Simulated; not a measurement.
# Bi4Pt2F8, a composed functional: a self-consistent calculation at fixed positions

Program: an electronic-structure code (development build), plane waves with its own PAW datasets. The cell is a known structure type with other elements put in, at an estimated volume, with no exact symmetry. It was generated, and needn't be a real material.

## Input

Lengths are in Å, energies in eV and positions fractional. Keys for the starting density, mixing and convergence are left out.

```yaml
crystal:
  lattice:
    - [-0.0018954, 0.0147435, 6.35191361]
    - [4.53296004, -4.3482592, 3.1638162]
    - [4.54215893, 4.35556268, -3.16658143]
  atoms:
    - { symbol: Bi, position: [0.310894, 0.858706, 0.476365] }
    - { symbol: Bi, position: [0.154029, 0.521394, 0.838338] }
    - { symbol: Bi, position: [0.683532, 0.107562, 0.519493] }
    - { symbol: Bi, position: [0.812079, 0.522891, 0.163911] }
    - { symbol: Pt, position: [0.134975, 0.9944, 0.964903] }
    - { symbol: Pt, position: [0.681461, 0.032362, 0.031141] }
    - { symbol: F, position: [0.271879, 0.065785, 0.330867] }
    - { symbol: F, position: [0.378333, 0.685979, 0.148844] }
    - { symbol: F, position: [0.043195, 0.896937, 0.718284] }
    - { symbol: F, position: [0.940157, 0.314039, 0.900415] }
    - { symbol: F, position: [0.754371, 0.682066, 0.893563] }
    - { symbol: F, position: [0.827755, 0.88904, 0.32025] }
    - { symbol: F, position: [0.571284, 0.322616, 0.123841] }
    - { symbol: F, position: [0.437233, 0.12088, 0.680455] }
kpoints:
  mp_grid: { grid: [4, 3, 3], shift: [0.5, 0.0, 0.0] }
magnetization:
  spin_polarized: false
scf:
  occupations: { method: gaussian, width: 0.1911 }
  lower_state_search: "off"
hamiltonian:
  pseudopotentials: { kind: paw }
  xc: { exchange: { rpbe: 0.26, b88: 0.74 }, correlation: pbe }
basis:
  ecutwfc: 420
```

## Result

- Free energy: -81308.8572 eV per cell, -5807.7755 eV per atom (its zero depends on the PAW datasets)
- Energy extrapolated to zero smearing: -81308.7732 eV per cell
- Valence electrons: 152
- k-points at the start of the run: 18
- Spin: not polarised

Electrons near each atom are the smooth valence density's integral over a sphere (radii in Å: Bi 1.40, Pt 1.40, F 0.96). The spheres may overlap, only waves up to 11 Å⁻¹ are summed, and the values aren't ionic charges.

| Atom | Electrons |
|---|---|
| Bi 1 | 13.17 |
| Bi 2 | 12.59 |
| Bi 3 | 12.87 |
| Bi 4 | 12.62 |
| Pt 5 | 17.64 |
| Pt 6 | 17.01 |
| F 7 | 6.91 |
| F 8 | 6.70 |
| F 9 | 7.03 |
| F 10 | 6.71 |
| F 11 | 6.69 |
| F 12 | 6.78 |
| F 13 | 6.75 |
| F 14 | 6.71 |

Long-wave Fourier components of the smooth valence density, as its integral over the cell times exp(-iG·r), in electrons:

| h k l | d, Å | Re | Im |
|---|---|---|---|
| 0 0 1 | 6.292 | 28.3 | -1.22 |
| 0 1 0 | 6.282 | 34.5 | 3.85 |
| 1 0 -1 | 5.205 | 0.73 | -4.01 |
| 1 1 0 | 5.202 | 4.41 | 3.12 |
| 1 0 0 | 5.146 | 3.63 | 5.68 |
| 1 1 -1 | 5.122 | 10.7 | 0.31 |
| 0 1 1 | 4.538 | -10.1 | -1.57 |
| 0 1 -1 | 4.359 | -17.2 | -3.51 |
| 1 1 1 | 3.404 | -8.87 | -8.53 |
| 1 -1 -1 | 3.402 | 13.2 | 5.66 |
| 1 0 -2 | 3.399 | -23.7 | -17.3 |
| 1 2 0 | 3.394 | 24.0 | 14.8 |
| 1 0 1 | 3.349 | 24.2 | 22.7 |
| 1 -1 0 | 3.347 | -16.4 | -11.8 |

This state isn't known to be the ground state.
